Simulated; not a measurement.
# Ni2Al4O7, PBE: a self-consistent calculation at fixed positions

Program: an electronic-structure code (development build), plane waves with its own PAW datasets. The cell is a known structure type with other elements put in, then strained and with its atoms displaced. It was generated, and needn't be a real material.

## Input

Lengths are in Å, energies in eV and positions fractional. Keys for the starting density, mixing and convergence are left out.

```yaml
crystal:
  lattice:
    - [-0.000365, 3.937247, 3.917603]
    - [3.973711, -0.006039, 3.923277]
    - [3.977501, 3.946711, -0.009828]
  atoms:
    - { symbol: Ni, position: [0.049158, 0.990167, 0.929059] }
    - { symbol: Ni, position: [0.224937, 0.254817, 0.281789] }
    - { symbol: Al, position: [0.601928, 0.628613, 0.634594] }
    - { symbol: Al, position: [0.091324, 0.613519, 0.642797] }
    - { symbol: Al, position: [0.571478, 0.668791, 0.151831] }
    - { symbol: Al, position: [0.602744, 0.147965, 0.608203] }
    - { symbol: O, position: [0.770419, 0.226687, 0.292214] }
    - { symbol: O, position: [0.76078, 0.242089, 0.73573] }
    - { symbol: O, position: [0.267836, 0.741297, 0.7737] }
    - { symbol: O, position: [0.260023, 0.743972, 0.22445] }
    - { symbol: O, position: [0.746725, 0.746351, 0.264397] }
    - { symbol: O, position: [0.250415, 0.198116, 0.775988] }
    - { symbol: O, position: [0.766663, 0.705613, 0.783622] }
kpoints:
  mp_grid: { grid: [4, 4, 4], shift: [0.0, 0.5, 0.5] }
magnetization:
  spin_polarized: false
scf:
  occupations: { method: fermi_dirac }
  lower_state_search: "off"
hamiltonian:
  pseudopotentials: { kind: paw }
  xc: pbe
basis:
  ecutwfc: 420
```

## Result

- Free energy: -17797.7752 eV per cell, -1369.0596 eV per atom (its zero depends on the PAW datasets)
- Energy extrapolated to zero smearing: -17797.6210 eV per cell
- Valence electrons: 90
- k-points at the start of the run: 32
- Spin: not polarised

Electrons near each atom are the smooth valence density's integral over a sphere (radii in Å: Ni 1.38, Al 1.40, O 0.95). The spheres may overlap, only waves up to 11 Å⁻¹ are summed, and the values aren't ionic charges.

| Atom | Electrons |
|---|---|
| Ni 1 | 19.64 |
| Ni 2 | 17.02 |
| Al 3 | 5.72 |
| Al 4 | 4.62 |
| Al 5 | 5.91 |
| Al 6 | 6.02 |
| O 7 | 5.88 |
| O 8 | 5.87 |
| O 9 | 6.07 |
| O 10 | 5.97 |
| O 11 | 5.89 |
| O 12 | 6.02 |
| O 13 | 6.14 |

Long-wave Fourier components of the smooth valence density, as its integral over the cell times exp(-iG·r), in electrons:

| h k l | d, Å | Re | Im |
|---|---|---|---|
| 0 0 1 | 4.568 | 10.1 | -1.83 |
| 0 1 0 | 4.562 | 13.9 | -7.59 |
| 1 0 0 | 4.554 | 15.5 | -13.5 |
| 1 1 1 | 4.553 | 15.6 | 11.8 |
| 0 1 1 | 3.976 | 3.89 | 13.6 |
| 1 0 1 | 3.945 | 4.78 | -0.89 |
| 1 1 0 | 3.925 | 5.19 | -8.79 |
| 1 1 2 | 2.802 | 19.7 | 4.50 |
| 1 -1 0 | 2.799 | 20.5 | -2.33 |
| 1 0 -1 | 2.795 | 17.6 | -7.69 |
| 1 2 1 | 2.792 | 21.7 | 3.47 |
| 0 1 -1 | 2.788 | 20.4 | 0.47 |
| 2 1 1 | 2.777 | 21.4 | -4.81 |
| 0 1 2 | 2.395 | 12.1 | 16.9 |

This state isn't known to be the ground state.
